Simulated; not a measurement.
# Nb3Ge6, a composed functional: a self-consistent calculation at fixed positions

Program: an electronic-structure code (development build), plane waves with its own PAW datasets. The cell is a crystal's, with a point defect. It was generated, and needn't be a real material.

## Input

Lengths are in Å, energies in eV and positions fractional. Keys for the starting density, mixing and convergence are left out.

```yaml
crystal:
  lattice:
    - [2.502154, 4.685491, 0.004461]
    - [-2.437791, 4.648331, 0.003265]
    - [0.001633, 0.006091, 6.752607]
  atoms:
    - { symbol: Nb, position: [0.510961, 0.486722, 0.508009] }
    - { symbol: Ge, position: [0.514498, 0.99974, 0.820281] }
    - { symbol: Nb, position: [0.003342, 0.485663, 0.161734] }
    - { symbol: Ge, position: [0.180178, 0.166488, 0.502286] }
    - { symbol: Ge, position: [0.858244, 0.331205, 0.829065] }
    - { symbol: Ge, position: [0.669943, 0.162198, 0.165607] }
    - { symbol: Ge, position: [0.842356, 0.822169, 0.496019] }
    - { symbol: Nb, position: [0.157338, 0.676664, 0.842868] }
    - { symbol: Ge, position: [0.340141, 0.810389, 0.175207] }
kpoints:
  mp_grid: { grid: [4, 4, 3], shift: [0.0, 0.0, 0.0] }
magnetization:
  spin_polarized: false
scf:
  occupations: { method: gaussian, width: 0.1211 }
  lower_state_search: "off"
hamiltonian:
  pseudopotentials: { kind: paw }
  xc: { exchange: r2scan, correlation: pbesol }
basis:
  ecutwfc: 500
```

## Result

- Free energy: -39559.3899 eV per cell, -4395.4878 eV per atom (its zero depends on the PAW datasets)
- Energy extrapolated to zero smearing: -39559.3684 eV per cell
- Valence electrons: 123
- k-points at the start of the run: 26
- Spin: not polarised

Electrons near each atom are the smooth valence density's integral over a sphere (radii in Å: Nb 1.40, Ge 1.40). The spheres may overlap, only waves up to 11 Å⁻¹ are summed, and the values aren't ionic charges.

| Atom | Electrons |
|---|---|
| Nb 1 | 11.34 |
| Ge 2 | 12.94 |
| Nb 3 | 11.34 |
| Ge 4 | 13.05 |
| Ge 5 | 13.12 |
| Ge 6 | 12.96 |
| Ge 7 | 13.12 |
| Nb 8 | 11.36 |
| Ge 9 | 13.07 |

Long-wave Fourier components of the smooth valence density, as the integral over the cell of the density times exp(-iG·r), in electrons:

| h k l | d, Å | Re | Im |
|---|---|---|---|
| 0 0 1 | 6.753 | -0.87 | 0.59 |
| 1 1 0 | 4.667 | -2.44 | -0.85 |
| 1 0 0 | 4.392 | 0.47 | 2.18 |
| 0 1 0 | 4.340 | 4.13 | -1.93 |
| 1 1 1 | 3.842 | 6.07 | -5.73 |
| 1 1 -1 | 3.836 | 2.06 | 4.82 |
| 1 0 1 | 3.684 | -4.18 | 3.49 |
| 1 0 -1 | 3.680 | 0.37 | -0.89 |
| 0 1 1 | 3.652 | 1.36 | -0.46 |
| 0 1 -1 | 3.650 | -4.38 | -0.68 |
| 0 0 2 | 3.376 | -1.52 | -1.05 |
| 1 1 2 | 2.738 | -2.17 | -1.81 |
| 1 1 -2 | 2.733 | -5.64 | 8.29 |
| 1 0 2 | 2.678 | 4.76 | 1.99 |

This state isn't known to be the ground state.
